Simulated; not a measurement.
# F6CdPd, PBE: a self-consistent calculation at fixed positions

Program: an electronic-structure code (development build), plane waves with its own PAW datasets. The cell is a slab in vacuum. It was generated, and needn't be a real material.

## Input

Lengths are in Å, energies in eV and positions fractional. Keys for the starting density, mixing and convergence are left out.

```yaml
crystal:
  lattice:
    - [5.564133, 0.0, 0.0]
    - [2.262447, 4.515854, 0.0]
    - [0.0, 0.0, 20.44775541]
  atoms:
    - { symbol: F, position: [0.522349, 0.762811, 0.58430645] }
    - { symbol: F, position: [0.59412, 0.170279, 0.51355328] }
    - { symbol: F, position: [0.685781, 0.646614, 0.45073109] }
    - { symbol: F, position: [0.061568, 0.655588, 0.55694628] }
    - { symbol: F, position: [0.20368, 0.552439, 0.41569355] }
    - { symbol: F, position: [0.167659, 0.122579, 0.48021183] }
    - { symbol: Cd, position: [0.296797, 0.206633, 0.57347562] }
    - { symbol: Pd, position: [0.927075, 0.879109, 0.46826773] }
kpoints:
  mp_grid: { grid: [4, 4, 1], shift: [0.5, 0.0, 0.0] }
magnetization:
  spin_polarized: false
scf:
  occupations: { method: fermi_dirac }
  lower_state_search: "off"
hamiltonian:
  pseudopotentials: { kind: paw }
  xc: pbe
efield:
  axis: 3
  dipole_correction: true
  amplitude: -0.157
basis:
  ecutwfc: 420
```

## Result

- Free energy: -20069.2266 eV per cell, -2508.6533 eV per atom (its zero depends on the PAW datasets)
- Energy extrapolated to zero smearing: -20069.0772 eV per cell
- Valence electrons: 80
- k-points at the start of the run: 8
- Spin: not polarised

Electrons near each atom are the smooth valence density's integral over a sphere (radii in Å: F 0.96, Cd 1.40, Pd 1.40). The spheres may overlap, only waves up to 11 Å⁻¹ are summed, and the values aren't ionic charges.

| Atom | Electrons |
|---|---|
| F 1 | 6.61 |
| F 2 | 6.69 |
| F 3 | 6.47 |
| F 4 | 6.63 |
| F 5 | 6.53 |
| F 6 | 6.59 |
| Cd 7 | 18.86 |
| Pd 8 | 16.92 |

Long-wave Fourier components of the smooth valence density, as its integral over the cell times exp(-iG·r), in electrons:

| h k l | d, Å | Re | Im |
|---|---|---|---|
| 0 0 1 | 20.448 | -74.2 | 5.28 |
| 0 0 2 | 10.224 | 58.2 | -8.59 |
| 0 0 3 | 6.816 | -36.4 | 8.62 |
| 0 0 4 | 5.112 | 13.9 | -5.16 |
| 1 0 0 | 4.975 | 4.91 | -13.3 |
| 1 0 1 | 4.834 | 0.88 | 4.11 |
| 1 0 -1 | 4.834 | -11.8 | 18.0 |
| 0 1 0 | 4.516 | 9.37 | 3.06 |
| 1 1 0 | 4.492 | -17.9 | 14.4 |
| 1 0 2 | 4.473 | -4.73 | 7.13 |
| 1 0 -2 | 4.473 | 18.5 | -17.2 |
| 0 1 1 | 4.410 | -3.55 | 0.08 |
| 0 1 -1 | 4.410 | -15.9 | -5.59 |
| 1 1 1 | 4.387 | 19.4 | -22.1 |

This state isn't known to be the ground state.
